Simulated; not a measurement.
# Mg4Na4Sb4, PBE: a self-consistent calculation at fixed positions

Program: an electronic-structure code (development build), plane waves with its own PAW datasets. The cell is strained, with displaced atoms. It was generated, and needn't be a real material.

## Input

Lengths are in Å, energies in eV and positions fractional. Keys for the starting density, mixing and convergence are left out.

```yaml
crystal:
  lattice:
    - [9.377666, 0.043502, -0.017464]
    - [0.021751, 4.75547, -0.028031]
    - [-0.014338, -0.046026, 7.739036]
  atoms:
    - { symbol: Mg, position: [0.960481, 0.003024, 0.990951] }
    - { symbol: Mg, position: [0.488352, 0.045236, 0.986374] }
    - { symbol: Mg, position: [0.302097, 0.471516, 0.018311] }
    - { symbol: Mg, position: [0.733065, 0.50142, 0.007517] }
    - { symbol: Na, position: [0.232016, 0.951951, 0.617943] }
    - { symbol: Na, position: [0.719935, 0.944909, 0.592591] }
    - { symbol: Na, position: [0.998062, 0.586442, 0.383904] }
    - { symbol: Na, position: [0.528044, 0.560432, 0.383829] }
    - { symbol: Sb, position: [0.225372, 0.947007, 0.225954] }
    - { symbol: Sb, position: [0.731252, 0.986671, 0.239551] }
    - { symbol: Sb, position: [0.937237, 0.482442, 0.801028] }
    - { symbol: Sb, position: [0.526688, 0.60176, 0.750465] }
kpoints:
  mp_grid: { grid: [2, 4, 3], shift: [0.0, 0.5, 0.5] }
magnetization:
  spin_polarized: false
scf:
  occupations: { method: fermi_dirac, width: 0.0153 }
  lower_state_search: "off"
hamiltonian:
  pseudopotentials: { kind: paw }
  xc: pbe
basis:
  ecutwfc: 420
```

## Result

- Free energy: -39582.2820 eV per cell, -3298.5235 eV per atom (its zero depends on the PAW datasets)
- Energy extrapolated to zero smearing: -39582.2820 eV per cell
- Valence electrons: 136
- k-points at the start of the run: 12
- Spin: not polarised

Electrons near each atom are the smooth valence density's integral over a sphere (radii in Å: Mg 1.40, Na 1.40, Sb 1.40). The spheres may overlap, only waves up to 11 Å⁻¹ are summed, and the values aren't ionic charges.

| Atom | Electrons |
|---|---|
| Mg 1 | 8.90 |
| Mg 2 | 8.89 |
| Mg 3 | 8.83 |
| Mg 4 | 9.07 |
| Na 5 | 8.19 |
| Na 6 | 8.37 |
| Na 7 | 8.20 |
| Na 8 | 8.29 |
| Sb 9 | 13.15 |
| Sb 10 | 13.23 |
| Sb 11 | 13.26 |
| Sb 12 | 13.23 |

Long-wave Fourier components of the smooth valence density, as the integral over the cell of the density times exp(-iG·r), in electrons:

| h k l | d, Å | Re | Im |
|---|---|---|---|
| 1 0 0 | 9.377 | -5.17 | 11.5 |
| 0 0 1 | 7.739 | 18.6 | -1.61 |
| 1 0 -1 | 5.979 | 5.80 | 2.66 |
| 1 0 1 | 5.958 | -4.75 | -1.35 |
| 0 1 0 | 4.755 | 2.38 | 18.6 |
| 2 0 0 | 4.689 | -2.21 | -0.30 |
| 1 1 0 | 4.257 | 1.98 | -9.75 |
| 1 -1 0 | 4.225 | 2.54 | -1.81 |
| 0 1 -1 | 4.073 | -3.16 | 9.17 |
| 0 1 1 | 4.030 | -1.94 | -32.9 |
| 2 0 -1 | 4.016 | 9.91 | -7.94 |
| 2 0 1 | 4.004 | -7.12 | 37.9 |
| 0 0 2 | 3.869 | -4.33 | 2.17 |
| 1 1 -1 | 3.749 | -14.2 | 5.32 |

This state isn't known to be the ground state.
